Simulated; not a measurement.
# InPd2Y, r2SCANh: a self-consistent calculation at fixed positions

Program: an electronic-structure code (development build), plane waves with its own PAW datasets. The cell is a known structure type with other elements put in, at an estimated volume. It was generated, and needn't be a real material.

## Input

Lengths are in Å, energies in eV and positions fractional. Keys for the starting density, mixing and convergence are left out.

```yaml
crystal:
  lattice:
    - [0.0, 3.37574765, 3.37574765]
    - [3.37574765, 0.0, 3.37574765]
    - [3.37574765, 3.37574765, 0.0]
  atoms:
    - { symbol: In, position: [0.0, 0.0, 0.0] }
    - { symbol: Pd, position: [0.25, 0.25, 0.25], spin: 1.0 }
    - { symbol: Pd, position: [0.75, 0.75, 0.75], spin: 1.0 }
    - { symbol: "Y", position: [0.5, 0.5, 0.5] }
kpoints:
  mp_grid: { grid: [3, 3, 3], shift: [0, 0, 0] }
magnetization:
  spin_polarized: true
scf:
  occupations: { method: gaussian, width: 0.2212 }
hamiltonian:
  pseudopotentials: { kind: paw }
  xc: r2scanh
basis:
  ecutwfc: 500
```

## Result

The hybrid ran on the mesh above. Its free energy and density were then corrected to a 5×5×5 mesh, by adding the change that an r2SCAN run showed between the two meshes.

- Free energy: -23445.4595 eV per cell, -5861.3649 eV per atom (its zero depends on the PAW datasets)
- Valence electrons: 60
- k-points at the start of the run: 4
- Spin: collinear
- Total spin moment of the cell: about 0.1 μB

Electrons near each atom are the smooth valence density's integral over a sphere (radii in Å: In 1.40, Pd 1.40, Y 1.40). The spheres may overlap, only waves up to 11 Å⁻¹ are summed, and the values aren't ionic charges. The spin moments are the program's own, from other spheres that don't overlap.

| Atom | Electrons | Spin moment, μB |
|---|---|---|
| In 1 | 11.53 | 0.00 |
| Pd 2 | 17.36 | 0.01 |
| Pd 3 | 17.36 | 0.01 |
| Y 4 | 8.88 | 0.01 |

Long-wave Fourier components of the smooth valence density, as its integral over the cell times exp(-iG·r), in electrons:

| h k l | d, Å | Re | Im |
|---|---|---|---|
| 0 0 1 | 3.898 | 2.45 | 0.00 |
| 0 1 0 | 3.898 | 2.45 | 0.00 |
| 1 0 0 | 3.898 | 2.45 | 0.00 |
| 1 1 1 | 3.898 | 2.45 | 0.00 |
| 0 1 1 | 3.376 | -11.3 | 0.00 |
| 1 0 1 | 3.376 | -11.3 | 0.00 |
| 1 1 0 | 3.376 | -11.3 | 0.00 |
| 0 1 -1 | 2.387 | 28.5 | 0.00 |
| 1 0 -1 | 2.387 | 28.5 | 0.00 |
| 1 1 2 | 2.387 | 28.5 | 0.00 |
| 1 2 1 | 2.387 | 28.5 | 0.00 |
| 1 -1 0 | 2.387 | 28.5 | 0.00 |
| 2 1 1 | 2.387 | 28.5 | 0.00 |
| 0 1 2 | 2.036 | 1.93 | 0.00 |

This state isn't known to be the ground state.
